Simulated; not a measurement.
# Cd2C2F6, revPBE with spin-orbit coupling: a self-consistent calculation at fixed positions

Program: an electronic-structure code (development build), plane waves with its own PAW datasets. The cell is a known structure type with other elements put in, at an estimated volume. It was generated, and needn't be a real material.

## Input

Lengths are in Å, energies in eV and positions fractional. Keys for the starting density, mixing and convergence are left out.

```yaml
crystal:
  lattice:
    - [2.596147, 4.496657, 0.0]
    - [-2.596147, 4.496657, 0.0]
    - [-2.596147, 1.498882, 5.732099]
  atoms:
    - { symbol: Cd, position: [0.0, 0.0, 0.0] }
    - { symbol: Cd, position: [0.5, 0.0, 0.5] }
    - { symbol: C, position: [0.25, 0.5, 0.75] }
    - { symbol: C, position: [0.75, 0.5, 0.25] }
    - { symbol: F, position: [0.51, 0.24, 0.75] }
    - { symbol: F, position: [0.25, 0.76, 0.75] }
    - { symbol: F, position: [0.99, 0.5, 0.75] }
    - { symbol: F, position: [0.49, 0.76, 0.25] }
    - { symbol: F, position: [0.75, 0.24, 0.25] }
    - { symbol: F, position: [0.01, 0.5, 0.25] }
kpoints:
  mp_grid: { grid: [4, 5, 3], shift: [0.5, 0.5, 0.5] }
magnetization:
  noncollinear: true
  spin_orbit: true
scf:
  occupations: { method: gaussian, width: 0.0104 }
hamiltonian:
  pseudopotentials: { kind: paw_fr }
  xc: revpbe
basis:
  ecutwfc: 420
```

## Result

- Free energy: -21871.3525 eV per cell, -2187.1353 eV per atom (its zero depends on the PAW datasets)
- Energy extrapolated to zero smearing: -21871.3520 eV per cell
- Valence electrons: 90
- k-points at the start of the run: 30
- Spin: spinor wavefunctions, with every site's spin moment under 0.01 μB

Electrons near each atom are the smooth valence density's integral over a sphere (radii in Å: Cd 1.40, C 1.06, F 0.96). The spheres may overlap, only waves up to 11 Å⁻¹ are summed, and the values aren't ionic charges.

| Atom | Electrons |
|---|---|
| Cd 1 | 18.75 |
| Cd 2 | 18.75 |
| C 3 | 5.37 |
| C 4 | 5.37 |
| F 5 | 6.85 |
| F 6 | 6.85 |
| F 7 | 6.85 |
| F 8 | 6.85 |
| F 9 | 6.85 |
| F 10 | 6.85 |

Long-wave Fourier components of the smooth valence density, as its integral over the cell times exp(-iG·r), in electrons:

| h k l | d, Å | Re | Im |
|---|---|---|---|
| 0 1 0 | 3.985 | 15.6 | 0.00 |
| 1 0 -1 | 3.985 | 15.6 | 0.00 |
| 1 1 1 | 3.985 | 15.6 | 0.00 |
| 0 1 2 | 3.107 | 41.4 | 0.00 |
| 1 0 1 | 3.107 | 41.4 | 0.00 |
| 1 1 -1 | 3.107 | 41.4 | 0.00 |
| 0 0 2 | 2.866 | -8.66 | 0.00 |
| 1 -1 -1 | 2.596 | 17.0 | 0.00 |
| 1 2 1 | 2.596 | 17.0 | 0.00 |
| 2 1 0 | 2.596 | 17.0 | 0.00 |
| 1 -1 0 | 2.365 | -19.6 | 0.00 |
| 1 -1 -2 | 2.365 | 19.6 | 0.00 |
| 1 2 0 | 2.365 | 19.6 | 0.00 |
| 1 2 2 | 2.365 | -19.6 | 0.00 |

A later search on this cell and these settings reached a state 51 meV per atom lower, so the state above isn't the ground state.
